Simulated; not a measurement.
# Be2As2, r2SCAN: a self-consistent calculation at fixed positions

Program: an electronic-structure code (development build), plane waves with its own PAW datasets. The cell is a known structure type with other elements put in, at an estimated volume. It was generated, and needn't be a real material.

## Input

Lengths are in Å, energies in eV and positions fractional. Keys for the starting density, mixing and convergence are left out.

```yaml
crystal:
  lattice:
    - [1.583121, 2.742046, 0.0]
    - [-1.583121, 2.742046, 0.0]
    - [0.0, 0.0, 6.193091]
  atoms:
    - { symbol: Be, position: [0.0, 0.0, 0.0] }
    - { symbol: Be, position: [0.0, 0.0, 0.5] }
    - { symbol: As, position: [0.3333, 0.3334, 0.25] }
    - { symbol: As, position: [0.6666, 0.6667, 0.75] }
kpoints:
  mp_grid: { grid: [7, 7, 3], shift: [0.0, 0.0, 0.5] }
magnetization:
  spin_polarized: false
scf:
  occupations: { method: fermi_dirac, width: 0.1193 }
  lower_state_search: "off"
hamiltonian:
  pseudopotentials: { kind: paw }
  xc: r2scan
basis:
  ecutwfc: 500
```

## Result

- Free energy: -9914.6265 eV per cell, -2478.6566 eV per atom (its zero depends on the PAW datasets)
- Energy extrapolated to zero smearing: -9914.5943 eV per cell
- Valence electrons: 34
- k-points at the start of the run: 32
- Spin: not polarised

Electrons near each atom are the smooth valence density's integral over a sphere (radii in Å: Be 1.31, As 1.40). The spheres may overlap, only waves up to 11 Å⁻¹ are summed, and the values aren't ionic charges.

| Atom | Electrons |
|---|---|
| Be 1 | 1.95 |
| Be 2 | 1.95 |
| As 3 | 14.28 |
| As 4 | 14.28 |

Long-wave Fourier components of the smooth valence density, as its integral over the cell times exp(-iG·r), in electrons:

| h k l | d, Å | Re | Im |
|---|---|---|---|
| 0 0 2 | 3.096 | -19.4 | 0.00 |
| 0 1 0 | 2.742 | -8.72 | 0.00 |
| 1 0 0 | 2.742 | -8.72 | 0.00 |
| 1 1 0 | 2.742 | -8.72 | 0.00 |
| 0 1 1 | 2.507 | -15.3 | 0.00 |
| 0 1 -1 | 2.507 | 15.3 | 0.00 |
| 1 0 1 | 2.507 | -15.3 | 0.00 |
| 1 0 -1 | 2.507 | 15.3 | 0.00 |
| 1 1 1 | 2.507 | 15.3 | 0.00 |
| 1 1 -1 | 2.507 | -15.3 | 0.00 |
| 0 1 2 | 2.053 | 7.33 | 0.00 |
| 0 1 -2 | 2.053 | 7.33 | 0.00 |
| 1 0 2 | 2.053 | 7.33 | 0.00 |
| 1 0 -2 | 2.053 | 7.33 | 0.00 |

This state isn't known to be the ground state.
